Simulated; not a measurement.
# BaNiF3, a composed functional: a self-consistent calculation at fixed positions

Program: an electronic-structure code (development build), plane waves with its own PAW datasets. The cell is a known structure type with other elements put in, at an estimated volume. It was generated, and needn't be a real material.

## Input

Lengths are in Å, energies in eV and positions fractional. Keys for the starting density, mixing and convergence are left out.

```yaml
crystal:
  lattice:
    - [3.98933999, 0.0, 0.0]
    - [0.0, 3.98933999, 0.0]
    - [0.0, 0.0, 3.98933999]
  atoms:
    - { symbol: Ba, position: [0.0, 0.0, 0.0] }
    - { symbol: Ni, position: [0.5, 0.5, 0.5], spin: 2.0 }
    - { symbol: F, position: [0.5, 0.5, 0.0] }
    - { symbol: F, position: [0.0, 0.5, 0.5] }
    - { symbol: F, position: [0.5, 0.0, 0.5] }
kpoints:
  mp_grid: { grid: [3, 3, 3], shift: [0, 0, 0] }
magnetization:
  spin_polarized: true
scf:
  occupations: { method: fermi_dirac }
hamiltonian:
  pseudopotentials: { kind: paw }
  xc:
    exchange: pbe
    correlation: pbe
    exx: { coeff: 0.156, omega: 0.267 }
basis:
  ecutwfc: 420
```

## Result

The hybrid ran on the mesh above. Its free energy and density were then corrected to a 5×5×5 mesh, by adding the change that a PBE run showed between the two meshes.

- Free energy: -14219.2518 eV per cell, -2843.8504 eV per atom (its zero depends on the PAW datasets)
- Valence electrons: 49
- Spin: collinear
- Total spin moment of the cell: about 1.1 μB

Electrons near each atom are the smooth valence density's integral over a sphere (radii in Å: Ba 1.40, Ni 1.38, F 0.96). The spheres may overlap, only waves up to 11 Å⁻¹ are summed, and the values aren't ionic charges. The spin moments are the program's own, from other spheres that don't overlap.

| Atom | Electrons | Spin moment, μB |
|---|---|---|
| Ba 1 | 7.36 | 0.00 |
| Ni 2 | 18.09 | 1.05 |
| F 3 | 6.79 | 0.02 |
| F 4 | 6.79 | 0.02 |
| F 5 | 6.79 | 0.04 |

Long-wave Fourier components of the smooth valence density, as its integral over the cell times exp(-iG·r), in electrons:

| h k l | d, Å | Re | Im |
|---|---|---|---|
| 0 0 1 | 3.989 | -16.2 | 0.00 |
| 0 1 0 | 3.989 | -16.2 | 0.00 |
| 1 0 0 | 3.989 | -16.2 | 0.00 |
| 0 1 1 | 2.821 | 11.0 | 0.00 |
| 0 1 -1 | 2.821 | 11.0 | 0.00 |
| 1 0 1 | 2.821 | 11.0 | 0.00 |
| 1 0 -1 | 2.821 | 11.0 | 0.00 |
| 1 1 0 | 2.821 | 11.0 | 0.00 |
| 1 -1 0 | 2.821 | 11.0 | 0.00 |
| 1 1 1 | 2.303 | 3.76 | 0.00 |
| 1 1 -1 | 2.303 | 3.76 | 0.00 |
| 1 -1 1 | 2.303 | 3.76 | 0.00 |
| 1 -1 -1 | 2.303 | 3.76 | 0.00 |
| 0 0 2 | 1.995 | 23.5 | 0.00 |

This state isn't known to be the ground state.
